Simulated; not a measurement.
# Rh6CaAs4, LDA +U: a self-consistent calculation at fixed positions

Program: an electronic-structure code (development build), plane waves with its own PAW datasets. The cell is strained, with displaced atoms. It was generated, and needn't be a real material.

## Input

Lengths are in Å, energies in eV and positions fractional. Keys for the starting density, mixing and convergence are left out.

```yaml
crystal:
  lattice:
    - [7.28842, -0.000616, -0.002186]
    - [-3.644743, 6.30963, -0.003289]
    - [-0.00114, -0.002639, 3.803033]
  atoms:
    - { symbol: Rh, position: [0.533063, 0.464599, 0.995372] }
    - { symbol: Rh, position: [0.917621, 0.458852, 0.986952] }
    - { symbol: Rh, position: [0.542696, 0.076401, 0.001983] }
    - { symbol: Ca, position: [0.005853, 0.995028, 0.996545] }
    - { symbol: As, position: [0.805367, 0.188248, 0.490195] }
    - { symbol: As, position: [0.369292, 0.188253, 0.493397] }
    - { symbol: As, position: [0.800979, 0.615965, 0.507106] }
    - { symbol: As, position: [0.329057, 0.667242, 0.010477] }
    - { symbol: Rh, position: [0.191507, 0.792902, 0.502013] }
    - { symbol: Rh, position: [0.599681, 0.808428, 0.499258] }
    - { symbol: Rh, position: [0.199397, 0.4026, 0.509562] }
kpoints:
  mp_grid: { grid: [3, 3, 5], shift: [0.0, 0.0, 0.0] }
magnetization:
  spin_polarized: false
scf:
  occupations: { method: fermi_dirac }
  lower_state_search: "off"
hamiltonian:
  pseudopotentials: { kind: paw }
  xc: lda
  hubbard:
    projectors: all-electron-ortho-atomic
    sites: [{ species: Rh, l: d, u_eff: 3.17 }]
basis:
  ecutwfc: 420
```

## Result

- Free energy: -58534.3135 eV per cell, -5321.3012 eV per atom (its zero depends on the PAW datasets)
- Energy extrapolated to zero smearing: -58534.2381 eV per cell
- Valence electrons: 172
- k-points at the start of the run: 23
- Spin: not polarised

Electrons near each atom are the smooth valence density's integral over a sphere (radii in Å: Rh 1.40, Ca 1.40, As 1.40). The spheres may overlap, only waves up to 11 Å⁻¹ are summed, and the values aren't ionic charges.

| Atom | Electrons |
|---|---|
| Rh 1 | 16.44 |
| Rh 2 | 16.46 |
| Rh 3 | 16.44 |
| Ca 4 | 8.53 |
| As 5 | 14.40 |
| As 6 | 14.32 |
| As 7 | 14.35 |
| As 8 | 14.47 |
| Rh 9 | 16.49 |
| Rh 10 | 16.50 |
| Rh 11 | 16.50 |

Eigenvalues of the Hubbard occupation matrices (for one spin):

- Rh 1 4d: 0.75 0.83 0.85 0.86 0.95
- Rh 2 4d: 0.75 0.82 0.85 0.86 0.95
- Rh 3 4d: 0.75 0.82 0.85 0.86 0.95
- Rh 9 4d: 0.81 0.84 0.87 0.88 0.90
- Rh 10 4d: 0.81 0.83 0.87 0.88 0.90
- Rh 11 4d: 0.81 0.84 0.87 0.88 0.90

Long-wave Fourier components of the smooth valence density, as its integral over the cell times exp(-iG·r), in electrons:

| h k l | d, Å | Re | Im |
|---|---|---|---|
| 1 -1 0 | 6.312 | -17.3 | 2.10 |
| 1 0 0 | 6.311 | -16.7 | -1.59 |
| 0 1 0 | 6.309 | -17.1 | 1.84 |
| 0 0 1 | 3.803 | -16.2 | 0.84 |
| 2 -1 0 | 3.644 | -5.87 | -3.73 |
| 1 -2 0 | 3.643 | -5.64 | 1.07 |
| 1 1 0 | 3.643 | -4.87 | 0.85 |
| 0 1 -1 | 3.259 | -9.13 | -2.00 |
| 1 0 -1 | 3.259 | -9.15 | 2.72 |
| 1 -1 1 | 3.258 | -8.42 | -4.12 |
| 1 -1 -1 | 3.257 | -10.2 | -5.28 |
| 1 0 1 | 3.256 | -10.0 | 5.97 |
| 0 1 1 | 3.255 | -9.45 | -6.40 |
| 2 -2 0 | 3.156 | -0.16 | -11.4 |

This state isn't known to be the ground state.
